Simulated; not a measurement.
# Bi2O6U, r2SCAN: a self-consistent calculation at fixed positions

Program: an electronic-structure code (development build), plane waves with its own PAW datasets. The cell matches entry 2106539 of the Crystallography Open Database, at 1.000 times its volume per atom.

## Input

Lengths are in Å, energies in eV and positions fractional. Keys for the starting density, mixing and convergence are left out.

```yaml
crystal:
  lattice:
    - [3.436, 2.0045, 0.0]
    - [3.436, -2.0045, 0.0]
    - [0.02706, 0.0, -9.68996]
  atoms:
    - { symbol: Bi, position: [0.631, 0.695, 0.642] }
    - { symbol: Bi, position: [0.305, 0.369, 0.358] }
    - { symbol: O, position: [0.579, 0.749, 0.987] }
    - { symbol: O, position: [0.251, 0.421, 0.013] }
    - { symbol: O, position: [0.659, 0.659, 0.416] }
    - { symbol: O, position: [0.341, 0.341, 0.584] }
    - { symbol: O, position: [0.0, 0.0, 0.803] }
    - { symbol: O, position: [0.0, 0.0, 0.197] }
    - { symbol: U, position: [0.0, 0.0, 0.0] }
kpoints:
  mp_grid: { grid: [5, 5, 2], shift: [0.5, 0.5, 0.5] }
magnetization:
  spin_polarized: false
scf:
  occupations: { method: fermi_dirac, width: 0.134 }
  lower_state_search: standard
hamiltonian:
  pseudopotentials: { kind: paw }
  xc: r2scan
basis:
  ecutwfc: 500
```

## Result

- Free energy: -42334.8413 eV per cell, -4703.8713 eV per atom (its zero depends on the PAW datasets)
- Energy extrapolated to zero smearing: -42334.8194 eV per cell
- Valence electrons: 80
- k-points at the start of the run: 15
- Spin: not polarised

Electrons near each atom are the smooth valence density's integral over a sphere (radii in Å: Bi 1.40, O 0.95, U 1.40). The spheres may overlap, only waves up to 11 Å⁻¹ are summed, and the values aren't ionic charges.

| Atom | Electrons |
|---|---|
| Bi 1 | 12.58 |
| Bi 2 | 12.58 |
| O 3 | 5.78 |
| O 4 | 5.78 |
| O 5 | 5.71 |
| O 6 | 5.71 |
| O 7 | 5.78 |
| O 8 | 5.78 |
| U 9 | 11.79 |

Long-wave Fourier components of the smooth valence density, as the integral over the cell of the density times exp(-iG·r), in electrons:

| h k l | d, Å | Re | Im |
|---|---|---|---|
| 0 0 1 | 9.690 | 0.81 | 0.00 |
| 0 0 2 | 4.845 | 12.1 | 0.00 |
| 0 1 0 | 3.463 | -2.40 | 4.41 |
| 1 0 0 | 3.463 | -2.40 | -4.41 |
| 1 1 0 | 3.436 | -0.60 | 0.00 |
| 0 1 1 | 3.262 | 7.30 | 3.99 |
| 1 0 1 | 3.262 | 7.30 | -3.99 |
| 0 1 -1 | 3.259 | 22.5 | -1.15 |
| 1 0 -1 | 3.259 | 22.5 | 1.15 |
| 1 1 1 | 3.241 | 21.0 | 0.00 |
| 1 1 -1 | 3.236 | 5.00 | 0.00 |
| 0 0 3 | 3.230 | 22.4 | 0.00 |
| 0 1 2 | 2.819 | -2.00 | 0.12 |
| 1 0 2 | 2.819 | -2.00 | -0.12 |

This state isn't known to be the ground state.
